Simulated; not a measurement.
# TeSc, a composed functional: a self-consistent calculation at fixed positions

Program: an electronic-structure code (development build), plane waves with its own PAW datasets. The cell is a known structure type with other elements put in, at an estimated volume, with no exact symmetry. It was generated, and needn't be a real material.

## Input

Lengths are in Å, energies in eV and positions fractional. Keys for the starting density, mixing and convergence are left out.

```yaml
crystal:
  lattice:
    - [-0.03474654, 2.81409122, 2.8362375]
    - [2.86574099, 0.02294817, 2.77854279]
    - [2.86652775, 2.75718328, 0.02216141]
  atoms:
    - { symbol: Te, position: [0.467368, 0.509966, 0.534279] }
    - { symbol: Sc, position: [0.979377, 0.110624, 0.972054] }
kpoints:
  mp_grid: { grid: [5, 6, 6], shift: [0.0, 0.5, 0.5] }
magnetization:
  spin_polarized: false
scf:
  occupations: { method: gaussian, width: 0.0844 }
  lower_state_search: "off"
hamiltonian:
  pseudopotentials: { kind: paw }
  xc: { exchange: r2scan, correlation: pbe }
basis:
  ecutwfc: 500
```

## Result

- Free energy: -9136.7732 eV per cell, -4568.3866 eV per atom (its zero depends on the PAW datasets)
- Energy extrapolated to zero smearing: -9136.7707 eV per cell
- Valence electrons: 27
- k-points at the start of the run: 90
- Spin: not polarised

Electrons near each atom are the smooth valence density's integral over a sphere (radii in Å: Te 1.40, Sc 1.40). The spheres may overlap, only waves up to 11 Å⁻¹ are summed, and the values aren't ionic charges.

| Atom | Electrons |
|---|---|
| Te 1 | 14.51 |
| Sc 2 | 9.77 |

Long-wave Fourier components of the smooth valence density, as its integral over the cell times exp(-iG·r), in electrons:

| h k l | d, Å | Re | Im |
|---|---|---|---|
| 1 0 0 | 3.311 | -3.25 | -1.21 |
| 1 1 1 | 3.258 | -3.85 | -1.87 |
| 0 0 1 | 3.221 | -3.20 | 3.35 |
| 0 1 0 | 3.220 | -4.88 | -3.73 |
| 0 1 1 | 2.883 | 14.1 | -5.55 |
| 1 1 0 | 2.795 | 13.7 | -1.96 |
| 1 0 1 | 2.773 | 14.3 | 1.69 |
| 1 0 -1 | 2.019 | 9.63 | 2.28 |
| 1 -1 0 | 2.010 | 8.61 | 4.62 |
| 2 1 1 | 1.997 | 9.78 | -0.25 |
| 1 2 1 | 1.995 | 7.80 | -4.40 |
| 1 1 2 | 1.987 | 9.64 | -2.55 |
| 0 1 -1 | 1.941 | 8.17 | -2.11 |
| 1 -1 -1 | 1.744 | -1.63 | -0.27 |

This state isn't known to be the ground state.
